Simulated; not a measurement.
# V4Ga10, PBE: a self-consistent calculation at fixed positions

Program: an electronic-structure code (development build), plane waves with its own PAW datasets. The cell matches entry 9008112 of the Crystallography Open Database, at 0.982 times its volume per atom.

## Input

Lengths are in Å, energies in eV and positions fractional. Keys for the starting density, mixing and convergence are left out.

```yaml
crystal:
  lattice:
    - [8.913339, 0.0, 0.0]
    - [0.0, 8.913339, 0.0]
    - [0.0, 0.0, 2.676586]
  atoms:
    - { symbol: V, position: [0.3197, 0.8197, 0.5] }
    - { symbol: V, position: [0.1803, 0.3197, 0.5] }
    - { symbol: V, position: [0.6803, 0.1803, 0.5] }
    - { symbol: V, position: [0.8197, 0.6803, 0.5] }
    - { symbol: Ga, position: [0.29368, 0.5603, 0.0] }
    - { symbol: Ga, position: [0.4397, 0.29368, 0.0] }
    - { symbol: Ga, position: [0.70632, 0.4397, 0.0] }
    - { symbol: Ga, position: [0.5603, 0.70632, 0.0] }
    - { symbol: Ga, position: [0.79368, 0.9397, 0.0] }
    - { symbol: Ga, position: [0.9397, 0.20632, 0.0] }
    - { symbol: Ga, position: [0.20632, 0.0603, 0.0] }
    - { symbol: Ga, position: [0.0603, 0.79368, 0.0] }
    - { symbol: Ga, position: [0.5, 0.0, 0.0] }
    - { symbol: Ga, position: [0.0, 0.5, 0.0] }
kpoints:
  mp_grid: { grid: [2, 2, 7], shift: [0.5, 0.5, 0.0] }
magnetization:
  spin_polarized: false
scf:
  occupations: { method: fermi_dirac }
  lower_state_search: "off"
hamiltonian:
  pseudopotentials: { kind: paw }
  xc: pbe
basis:
  ecutwfc: 420
```

## Result

- Free energy: -49483.0018 eV per cell, -3534.5001 eV per atom (its zero depends on the PAW datasets)
- Energy extrapolated to zero smearing: -49482.8579 eV per cell
- Valence electrons: 182
- k-points at the start of the run: 4
- Spin: not polarised

Electrons near each atom are the smooth valence density's integral over a sphere (radii in Å: V 1.40, Ga 1.40). The spheres may overlap, only waves up to 11 Å⁻¹ are summed, and the values aren't ionic charges.

| Atom | Electrons |
|---|---|
| V 1 | 12.37 |
| V 2 | 12.37 |
| V 3 | 12.37 |
| V 4 | 12.37 |
| Ga 5 | 12.24 |
| Ga 6 | 12.24 |
| Ga 7 | 12.24 |
| Ga 8 | 12.24 |
| Ga 9 | 12.24 |
| Ga 10 | 12.24 |
| Ga 11 | 12.24 |
| Ga 12 | 12.24 |
| Ga 13 | 12.35 |
| Ga 14 | 12.35 |

Long-wave Fourier components of the smooth valence density, as its integral over the cell times exp(-iG·r), in electrons:

| h k l | d, Å | Re | Im |
|---|---|---|---|
| 1 1 0 | 6.303 | -8.20 | 0.00 |
| 1 -1 0 | 6.303 | -8.20 | 0.00 |
| 0 2 0 | 4.457 | -10.7 | 0.00 |
| 2 0 0 | 4.457 | -10.7 | 0.00 |
| 1 2 0 | 3.986 | 8.24 | 0.00 |
| 1 -2 0 | 3.986 | -8.24 | 0.00 |
| 2 1 0 | 3.986 | -8.24 | 0.00 |
| 2 -1 0 | 3.986 | 8.24 | 0.00 |
| 2 2 0 | 3.151 | -13.3 | 0.00 |
| 2 -2 0 | 3.151 | -13.3 | 0.00 |
| 1 3 0 | 2.819 | -24.4 | 0.00 |
| 1 -3 0 | 2.819 | -24.4 | 0.00 |
| 3 1 0 | 2.819 | -24.4 | 0.00 |
| 3 -1 0 | 2.819 | -24.4 | 0.00 |

This state isn't known to be the ground state.
